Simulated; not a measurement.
# Pb2Ni3S2, PBE: a self-consistent calculation at fixed positions

Program: an electronic-structure code (development build), plane waves with its own PAW datasets. The cell is strained, with displaced atoms. It was generated, and needn't be a real material.

## Input

Lengths are in Å, energies in eV and positions fractional. Keys for the starting density, mixing and convergence are left out.

```yaml
crystal:
  lattice:
    - [2.504824, -1.819209, -4.352895]
    - [-0.157011, 3.378717, -4.357223]
    - [2.840829, 1.8319, 4.554169]
  atoms:
    - { symbol: Pb, position: [0.029011, 0.998059, 0.038216] }
    - { symbol: Pb, position: [0.504899, 0.467798, 0.525209] }
    - { symbol: Ni, position: [0.48735, 0.938364, 0.435246] }
    - { symbol: Ni, position: [0.957126, 0.523155, 0.444477] }
    - { symbol: Ni, position: [0.995401, 0.008936, 0.515515] }
    - { symbol: S, position: [0.307674, 0.270207, 0.809808] }
    - { symbol: S, position: [0.687386, 0.716835, 0.118484] }
kpoints:
  mp_grid: { grid: [4, 4, 4], shift: [0.5, 0.5, 0.5] }
magnetization:
  spin_polarized: false
scf:
  occupations: { method: fermi_dirac }
  lower_state_search: "off"
hamiltonian:
  pseudopotentials: { kind: paw }
  xc: pbe
basis:
  ecutwfc: 420
```

## Result

- Free energy: -43136.9157 eV per cell, -6162.4165 eV per atom (its zero depends on the PAW datasets)
- Energy extrapolated to zero smearing: -43136.8580 eV per cell
- Valence electrons: 94
- k-points at the start of the run: 32
- Spin: not polarised

Electrons near each atom are the smooth valence density's integral over a sphere (radii in Å: Pb 1.40, Ni 1.38, S 1.32). The spheres may overlap, only waves up to 11 Å⁻¹ are summed, and the values aren't ionic charges.

| Atom | Electrons |
|---|---|
| Pb 1 | 12.11 |
| Pb 2 | 12.06 |
| Ni 3 | 18.00 |
| Ni 4 | 17.93 |
| Ni 5 | 17.86 |
| S 6 | 5.40 |
| S 7 | 5.60 |

Long-wave Fourier components of the smooth valence density, as its integral over the cell times exp(-iG·r), in electrons:

| h k l | d, Å | Re | Im |
|---|---|---|---|
| 0 1 0 | 4.778 | 13.7 | 5.38 |
| 0 0 1 | 4.596 | -40.6 | -9.89 |
| 1 1 -1 | 4.410 | 15.4 | -6.12 |
| 1 0 0 | 4.397 | 12.0 | 1.77 |
| 1 0 -1 | 4.168 | -4.08 | -2.31 |
| 0 1 -1 | 3.946 | -5.66 | -0.66 |
| 1 1 0 | 3.714 | -1.32 | -9.26 |
| 0 1 1 | 2.910 | 8.16 | -5.18 |
| 1 -1 0 | 2.904 | 7.10 | -3.38 |
| 1 1 -2 | 2.828 | 5.77 | 18.0 |
| 1 2 -1 | 2.743 | 3.47 | 13.6 |
| 1 0 1 | 2.667 | 2.69 | -3.86 |
| 2 1 -1 | 2.653 | 3.83 | -1.93 |
| 1 -1 -1 | 2.571 | 11.1 | -9.32 |

This state isn't known to be the ground state.
